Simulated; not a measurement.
# O2C2H6, PBE: a self-consistent calculation at fixed positions

Program: an electronic-structure code (development build), plane waves with its own PAW datasets. The system is an isolated atom, molecule or cluster in a periodic box.

## Input

Lengths are in Å, energies in eV and positions fractional. Keys for the starting density, mixing and convergence are left out.

```yaml
crystal:
  lattice:
    - [13.9122, 0.0, 0.0]
    - [0.0, 13.222339, 0.0]
    - [0.0, 0.0, 12.803762]
  atoms:
    - { symbol: O, position: [0.413128539, 0.515921759, 0.471812624] }
    - { symbol: C, position: [0.494455562, 0.546336818, 0.518585716] }
    - { symbol: C, position: [0.568569311, 0.462061137, 0.522786035] }
    - { symbol: O, position: [0.591396143, 0.426568081, 0.417664051] }
    - { symbol: H, position: [0.370443757, 0.560584653, 0.500581569] }
    - { symbol: H, position: [0.528704304, 0.610228743, 0.474249373] }
    - { symbol: H, position: [0.489136489, 0.581133901, 0.59748644] }
    - { symbol: H, position: [0.534332517, 0.392015587, 0.572402055] }
    - { symbol: H, position: [0.629556243, 0.486029617, 0.562161557] }
    - { symbol: H, position: [0.532398727, 0.389771257, 0.40251356] }
kpoints:
  mp_grid: { grid: [1, 1, 1], shift: [0.0, 0.0, 0.0] }
magnetization:
  spin_polarized: false
scf:
  occupations: { method: gaussian, width: 0.1731 }
  lower_state_search: "off"
hamiltonian:
  pseudopotentials: { kind: paw }
  xc: pbe
basis:
  ecutwfc: 420
```

## Result

- Free energy: -1730.9701 eV per cell, -173.0970 eV per atom (its zero depends on the PAW datasets)
- Energy extrapolated to zero smearing: -1730.9701 eV per cell
- Valence electrons: 26
- k-points at the start of the run: 1
- Spin: not polarised

Electrons near each atom are the smooth valence density's integral over a sphere (radii in Å: O 0.95, C 1.06, H 0.66). The spheres may overlap, only waves up to 11 Å⁻¹ are summed, and the values aren't ionic charges.

| Atom | Electrons |
|---|---|
| O 1 | 6.11 |
| C 2 | 5.00 |
| C 3 | 4.65 |
| O 4 | 5.91 |
| H 5 | 1.21 |
| H 6 | 0.86 |
| H 7 | 0.87 |
| H 8 | 0.75 |
| H 9 | 0.95 |
| H 10 | 1.04 |

Long-wave Fourier components of the smooth valence density, as its integral over the cell times exp(-iG·r), in electrons:

| h k l | d, Å | Re | Im |
|---|---|---|---|
| 1 0 0 | 13.912 | -22.6 | 2.26 |
| 0 1 0 | 13.222 | -23.7 | -1.80 |
| 0 0 1 | 12.804 | -23.9 | -2.47 |
| 1 1 0 | 9.584 | 23.2 | -0.39 |
| 1 -1 0 | 9.584 | 18.0 | -3.09 |
| 1 0 1 | 9.421 | 21.5 | 0.23 |
| 1 0 -1 | 9.421 | 20.1 | -3.63 |
| 0 1 1 | 9.198 | 20.4 | 3.54 |
| 0 1 -1 | 9.198 | 23.2 | -0.82 |
| 1 1 1 | 7.673 | -20.6 | -2.11 |
| 1 1 -1 | 7.673 | -21.9 | 2.64 |
| 1 -1 1 | 7.673 | -18.3 | 1.22 |
| 1 -1 -1 | 7.673 | -15.0 | 3.27 |
| 2 0 0 | 6.956 | 14.1 | -3.67 |

This state isn't known to be the ground state.
